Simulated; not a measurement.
# Y2Ag2H6, r2SCAN: a self-consistent calculation at fixed positions

Program: an electronic-structure code (development build), plane waves with its own PAW datasets. The cell is a known structure type with other elements put in, at an estimated volume. It was generated, and needn't be a real material.

## Input

Lengths are in Å, energies in eV and positions fractional. Keys for the starting density, mixing and convergence are left out.

```yaml
crystal:
  lattice:
    - [1.835657, 3.179462, 0.0]
    - [-3.671324, 0.0, 0.0]
    - [0.0, 0.0, 11.482401]
  atoms:
    - { symbol: "Y", position: [0.0, 0.0, 0.0] }
    - { symbol: "Y", position: [0.0, 0.0, 0.5] }
    - { symbol: Ag, position: [0.66667, 0.33334, 0.25] }
    - { symbol: Ag, position: [0.33333, 0.66667, 0.75] }
    - { symbol: H, position: [0.0, 0.0, 0.25] }
    - { symbol: H, position: [0.0, 0.0, 0.75] }
    - { symbol: H, position: [0.66667, 0.33334, 0.08707] }
    - { symbol: H, position: [0.33333, 0.66667, 0.58707] }
    - { symbol: H, position: [0.66667, 0.33334, 0.41293] }
    - { symbol: H, position: [0.33334, 0.66667, 0.91293] }
kpoints:
  mp_grid: { grid: [6, 6, 2], shift: [0.0, 0.0, 0.0] }
magnetization:
  spin_polarized: false
scf:
  occupations: { method: fermi_dirac }
  lower_state_search: "off"
hamiltonian:
  pseudopotentials: { kind: paw }
  xc: r2scan
basis:
  ecutwfc: 500
```

## Result

- Free energy: -23025.2078 eV per cell, -2302.5208 eV per atom (its zero depends on the PAW datasets)
- Energy extrapolated to zero smearing: -23025.1618 eV per cell
- Valence electrons: 66
- k-points at the start of the run: 14
- Spin: not polarised

Electrons near each atom are the smooth valence density's integral over a sphere (radii in Å: Y 1.40, Ag 1.40, H 0.66). The spheres may overlap, only waves up to 11 Å⁻¹ are summed, and the values aren't ionic charges.

| Atom | Electrons |
|---|---|
| Y 1 | 8.77 |
| Y 2 | 8.77 |
| Ag 3 | 18.06 |
| Ag 4 | 18.06 |
| H 5 | 0.59 |
| H 6 | 0.59 |
| H 7 | 0.68 |
| H 8 | 0.68 |
| H 9 | 0.68 |
| H 10 | 0.68 |

Long-wave Fourier components of the smooth valence density, as its integral over the cell times exp(-iG·r), in electrons:

| h k l | d, Å | Re | Im |
|---|---|---|---|
| 0 0 2 | 5.741 | -16.7 | 0.00 |
| 1 0 0 | 3.179 | -2.27 | 0.00 |
| 0 1 0 | 3.179 | -2.27 | 0.00 |
| 1 -1 0 | 3.179 | -2.27 | 0.00 |
| 0 1 1 | 3.064 | -23.5 | 0.00 |
| 0 1 -1 | 3.064 | 23.5 | 0.00 |
| 1 0 1 | 3.064 | 23.5 | 0.00 |
| 1 0 -1 | 3.064 | -23.5 | 0.00 |
| 1 -1 1 | 3.064 | -23.5 | 0.00 |
| 1 -1 -1 | 3.064 | 23.5 | 0.00 |
| 0 0 4 | 2.871 | 34.4 | 0.00 |
| 1 0 2 | 2.781 | 19.5 | 0.00 |
| 1 0 -2 | 2.781 | 19.5 | 0.00 |
| 0 1 2 | 2.781 | 19.5 | 0.00 |

This state isn't known to be the ground state.
